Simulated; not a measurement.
# CoBr3Rb, r2SCAN +U: a self-consistent calculation at fixed positions

Program: an electronic-structure code (development build), plane waves with its own PAW datasets. The cell is a known structure type with other elements put in, at an estimated volume. It was generated, and needn't be a real material.

## Input

Lengths are in Å, energies in eV and positions fractional. Keys for the starting density, mixing and convergence are left out.

```yaml
crystal:
  lattice:
    - [5.3622224, 0.0, 0.0]
    - [0.0, 5.3622224, 0.0]
    - [0.0, 0.0, 5.3622224]
  atoms:
    - { symbol: Co, position: [0.0, 0.0, 0.0], spin: 3.0 }
    - { symbol: Br, position: [0.5, 0.0, 0.0] }
    - { symbol: Br, position: [0.0, 0.5, 0.0] }
    - { symbol: Br, position: [0.0, 0.0, 0.5] }
    - { symbol: Rb, position: [0.5, 0.5, 0.5] }
kpoints:
  mp_grid: { grid: [4, 4, 4], shift: [0.5, 0.5, 0.5] }
magnetization:
  spin_polarized: true
scf:
  occupations: { method: fermi_dirac }
hamiltonian:
  pseudopotentials: { kind: paw }
  xc: r2scan
  hubbard:
    projectors: all-electron-ortho-atomic
    sites: [{ species: Co, l: d, u_eff: 5.2 }]
basis:
  ecutwfc: 500
```

## Result

- Free energy: -16793.0472 eV per cell, -3358.6094 eV per atom (its zero depends on the PAW datasets)
- Energy extrapolated to zero smearing: -16793.0472 eV per cell
- Valence electrons: 47
- k-points at the start of the run: 32 (the crystal's symmetry wasn't imposed)
- Spin: collinear
- Total spin moment of the cell: about 3.0 μB

Electrons near each atom are the smooth valence density's integral over a sphere (radii in Å: Co 1.39, Br 1.40, Rb 1.40). The spheres may overlap, only waves up to 11 Å⁻¹ are summed, and the values aren't ionic charges. The spin moments are the program's own, from other spheres that don't overlap.

| Atom | Electrons | Spin moment, μB |
|---|---|---|
| Co 1 | 15.66 | 2.83 |
| Br 2 | 6.14 | 0.03 |
| Br 3 | 6.14 | 0.03 |
| Br 4 | 6.14 | 0.03 |
| Rb 5 | 7.46 | 0.00 |

Eigenvalues of the Hubbard occupation matrices (spin up; spin down):

- Co 1 3d: 1.00 1.00 1.00 1.00 1.00; 0.02 0.08 0.08 1.00 1.00

Long-wave Fourier components of the smooth valence density, as the integral over the cell of the density times exp(-iG·r), in electrons:

| h k l | d, Å | Re | Im |
|---|---|---|---|
| 0 0 1 | 5.362 | 13.6 | 0.00 |
| 0 1 0 | 5.362 | 13.6 | 0.00 |
| 1 0 0 | 5.362 | 13.6 | 0.00 |
| 0 1 1 | 3.792 | 14.7 | 0.00 |
| 0 1 -1 | 3.792 | 14.7 | 0.00 |
| 1 0 1 | 3.792 | 14.7 | 0.00 |
| 1 0 -1 | 3.792 | 14.7 | 0.00 |
| 1 1 0 | 3.792 | 14.7 | 0.00 |
| 1 -1 0 | 3.792 | 14.7 | 0.00 |
| 1 1 1 | 3.096 | -0.98 | 0.00 |
| 1 1 -1 | 3.096 | -0.98 | 0.00 |
| 1 -1 1 | 3.096 | -0.98 | 0.00 |
| 1 -1 -1 | 3.096 | -0.98 | 0.00 |
| 0 0 2 | 2.681 | 22.0 | 0.00 |

This state isn't known to be the ground state.
